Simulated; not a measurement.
# H4I5O2PK2, r2SCAN: a self-consistent calculation at fixed positions

Program: an electronic-structure code (development build), plane waves with its own PAW datasets. The cell is a crystal's, with a point defect. It was generated, and needn't be a real material.

## Input

Lengths are in Å, energies in eV and positions fractional. Keys for the starting density, mixing and convergence are left out.

```yaml
crystal:
  lattice:
    - [4.633331, -0.124205, -0.023494]
    - [-0.269581, 9.781509, -0.041479]
    - [0.272744, -0.044183, 8.722751]
  atoms:
    - { symbol: H, position: [0.38776, 0.798205, 0.372854] }
    - { symbol: H, position: [0.877384, 0.208297, 0.864264] }
    - { symbol: H, position: [0.38515, 0.645585, 0.327428] }
    - { symbol: H, position: [0.854281, 0.350602, 0.838104] }
    - { symbol: I, position: [0.382242, 0.024849, 0.004849] }
    - { symbol: I, position: [0.901978, 0.95256, 0.516408] }
    - { symbol: O, position: [0.401052, 0.750162, 0.299236] }
    - { symbol: O, position: [0.874847, 0.262881, 0.804021] }
    - { symbol: I, position: [0.938439, 0.457321, 0.395725] }
    - { symbol: P, position: [0.435265, 0.552611, 0.903988] }
    - { symbol: K, position: [0.901673, 0.757167, 0.12511] }
    - { symbol: K, position: [0.391464, 0.229338, 0.620299] }
    - { symbol: I, position: [0.152179, 0.247134, 0.193348] }
    - { symbol: I, position: [0.653678, 0.758352, 0.698187] }
kpoints:
  mp_grid: { grid: [4, 2, 2], shift: [0.5, 0.5, 0.0] }
magnetization:
  spin_polarized: false
scf:
  occupations: { method: gaussian, width: 0.1218 }
  lower_state_search: "off"
hamiltonian:
  pseudopotentials: { kind: paw }
  xc: r2scan
basis:
  ecutwfc: 500
```

## Result

- Free energy: -42685.3539 eV per cell, -3048.9538 eV per atom (its zero depends on the PAW datasets)
- Energy extrapolated to zero smearing: -42685.3123 eV per cell
- Valence electrons: 124
- k-points at the start of the run: 8
- Spin: not polarised

Electrons near each atom are the smooth valence density's integral over a sphere (radii in Å: H 0.66, I 1.40, O 0.95, P 1.39, K 1.40). The spheres may overlap, only waves up to 11 Å⁻¹ are summed, and the values aren't ionic charges.

| Atom | Electrons |
|---|---|
| H 1 | 1.63 |
| H 2 | 1.81 |
| H 3 | 0.84 |
| H 4 | 1.19 |
| I 5 | 15.07 |
| I 6 | 15.16 |
| O 7 | 6.12 |
| O 8 | 6.28 |
| I 9 | 15.08 |
| P 10 | 3.90 |
| K 11 | 7.82 |
| K 12 | 7.80 |
| I 13 | 14.99 |
| I 14 | 15.03 |

Long-wave Fourier components of the smooth valence density, as its integral over the cell times exp(-iG·r), in electrons:

| h k l | d, Å | Re | Im |
|---|---|---|---|
| 0 1 0 | 9.771 | 13.0 | -0.52 |
| 0 0 1 | 8.724 | -8.33 | -6.08 |
| 0 1 -1 | 6.536 | 16.2 | -15.1 |
| 0 1 1 | 6.479 | -0.08 | 1.18 |
| 0 2 0 | 4.885 | -14.4 | 9.13 |
| 1 0 0 | 4.627 | 10.1 | 3.00 |
| 0 0 2 | 4.362 | 1.02 | -8.45 |
| 0 2 -1 | 4.278 | -8.50 | -11.9 |
| 1 -1 0 | 4.272 | 12.8 | 8.26 |
| 0 2 1 | 4.247 | -3.05 | -20.7 |
| 1 0 1 | 4.132 | -34.8 | -37.4 |
| 1 1 0 | 4.097 | -30.4 | -18.6 |
| 1 0 -1 | 4.044 | 3.93 | 0.04 |
| 0 1 -2 | 3.996 | 17.1 | 19.3 |

This state isn't known to be the ground state.
